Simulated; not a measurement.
# As4Br4Hg6, r2SCAN: a self-consistent calculation at fixed positions

Program: an electronic-structure code (development build), plane waves with its own PAW datasets. The cell is a known structure type with other elements put in, at an estimated volume. It was generated, and needn't be a real material.

## Input

Lengths are in Å, energies in eV and positions fractional. Keys for the starting density, mixing and convergence are left out.

```yaml
crystal:
  lattice:
    - [-4.52091, 4.52091, 4.52091]
    - [4.52091, -4.52091, 4.52091]
    - [4.52091, 4.52091, -4.52091]
  atoms:
    - { symbol: As, position: [0.548, 0.548, 0.548] }
    - { symbol: As, position: [0.5, 0.0, 0.952] }
    - { symbol: As, position: [0.952, 0.5, 0.0] }
    - { symbol: As, position: [0.0, 0.952, 0.5] }
    - { symbol: Br, position: [0.04, 0.04, 0.04] }
    - { symbol: Br, position: [0.5, 0.0, 0.46] }
    - { symbol: Br, position: [0.46, 0.5, 0.0] }
    - { symbol: Br, position: [0.0, 0.46, 0.5] }
    - { symbol: Hg, position: [0.25, 0.554, 0.304] }
    - { symbol: Hg, position: [0.75, 0.946, 0.196] }
    - { symbol: Hg, position: [0.304, 0.25, 0.554] }
    - { symbol: Hg, position: [0.196, 0.75, 0.946] }
    - { symbol: Hg, position: [0.554, 0.304, 0.25] }
    - { symbol: Hg, position: [0.946, 0.196, 0.75] }
kpoints:
  mp_grid: { grid: [3, 3, 3], shift: [0.5, 0.5, 0.5] }
magnetization:
  spin_polarized: false
scf:
  occupations: { method: fermi_dirac }
  lower_state_search: "off"
hamiltonian:
  pseudopotentials: { kind: paw }
  xc: r2scan
basis:
  ecutwfc: 500
```

## Result

- Free energy: -113595.6298 eV per cell, -8113.9736 eV per atom (its zero depends on the PAW datasets)
- Energy extrapolated to zero smearing: -113595.3725 eV per cell
- Valence electrons: 208
- k-points at the start of the run: 4
- Spin: not polarised

Electrons near each atom are the smooth valence density's integral over a sphere (radii in Å: As 1.40, Br 1.40, Hg 1.40). The spheres may overlap, only waves up to 11 Å⁻¹ are summed, and the values aren't ionic charges.

| Atom | Electrons |
|---|---|
| As 1 | 14.07 |
| As 2 | 14.07 |
| As 3 | 14.07 |
| As 4 | 14.07 |
| Br 5 | 6.05 |
| Br 6 | 6.05 |
| Br 7 | 6.05 |
| Br 8 | 6.05 |
| Hg 9 | 18.67 |
| Hg 10 | 18.67 |
| Hg 11 | 18.67 |
| Hg 12 | 18.67 |
| Hg 13 | 18.67 |
| Hg 14 | 18.67 |

Long-wave Fourier components of the smooth valence density, as its integral over the cell times exp(-iG·r), in electrons:

| h k l | d, Å | Re | Im |
|---|---|---|---|
| 0 0 1 | 6.394 | 0.00 | -16.5 |
| 0 1 0 | 6.394 | 0.00 | -16.5 |
| 0 1 -1 | 6.394 | 0.00 | 16.5 |
| 1 0 0 | 6.394 | 0.00 | -16.5 |
| 1 0 -1 | 6.394 | 0.00 | -16.5 |
| 1 -1 0 | 6.394 | 0.00 | 16.5 |
| 1 1 -1 | 4.521 | -53.4 | 0.00 |
| 1 -1 1 | 4.521 | -53.4 | 0.00 |
| 1 -1 -1 | 4.521 | -53.4 | 0.00 |
| 0 1 1 | 3.691 | 15.6 | 28.6 |
| 0 1 -2 | 3.691 | 15.6 | 28.6 |
| 0 2 -1 | 3.691 | -15.6 | 28.6 |
| 1 0 1 | 3.691 | 15.6 | 28.6 |
| 1 0 -2 | 3.691 | -15.6 | -28.6 |

This state isn't known to be the ground state.
